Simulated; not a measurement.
# RhCo, PBE: a self-consistent calculation at fixed positions

Program: an electronic-structure code (development build), plane waves with its own PAW datasets. The system is an isolated atom, molecule or cluster in a periodic box.

## Input

Lengths are in Å, energies in eV and positions fractional. Keys for the starting density, mixing and convergence are left out.

```yaml
crystal:
  lattice:
    - [9.182248, 0.0, 0.0]
    - [0.0, 7.893639, 0.0]
    - [0.0, 0.0, 11.818642]
  atoms:
    - { symbol: Rh, position: [0.21818, 0.666295, 0.404651] }
    - { symbol: Co, position: [0.250625, 0.641824, 0.197111] }
kpoints:
  mp_grid: { grid: [1, 1, 1], shift: [0.0, 0.0, 0.0] }
magnetization:
  spin_polarized: false
scf:
  occupations: { method: fermi_dirac }
  lower_state_search: "off"
hamiltonian:
  pseudopotentials: { kind: paw }
  xc: pbe
basis:
  ecutwfc: 420
```

## Result

- Free energy: -11519.6733 eV per cell, -5759.8366 eV per atom (its zero depends on the PAW datasets)
- Energy extrapolated to zero smearing: -11519.3169 eV per cell
- Valence electrons: 34
- k-points at the start of the run: 1
- Spin: not polarised

Electrons near each atom are the smooth valence density's integral over a sphere (radii in Å: Rh 1.40, Co 1.39). The spheres may overlap, only waves up to 11 Å⁻¹ are summed, and the values aren't ionic charges.

| Atom | Electrons |
|---|---|
| Rh 1 | 15.74 |
| Co 2 | 15.90 |

Long-wave Fourier components of the smooth valence density, as its integral over the cell times exp(-iG·r), in electrons:

| h k l | d, Å | Re | Im |
|---|---|---|---|
| 0 0 1 | 11.819 | -8.20 | -25.1 |
| 1 0 0 | 9.182 | 3.12 | -32.0 |
| 0 1 0 | 7.894 | -18.0 | 26.1 |
| 1 0 1 | 7.251 | -26.3 | 5.71 |
| 1 0 -1 | 7.251 | 21.2 | 9.13 |
| 0 1 1 | 6.564 | 22.2 | 6.81 |
| 0 1 -1 | 6.564 | -15.9 | -20.6 |
| 1 1 0 | 5.986 | 23.2 | 19.6 |
| 1 -1 0 | 5.986 | -26.1 | 14.5 |
| 0 0 2 | 5.909 | -7.12 | 4.54 |
| 1 1 1 | 5.340 | 9.33 | -22.2 |
| 1 1 -1 | 5.340 | -19.5 | 12.5 |
| 1 -1 1 | 5.340 | 19.2 | 18.2 |
| 1 -1 -1 | 5.340 | -4.22 | -19.7 |

This state isn't known to be the ground state.
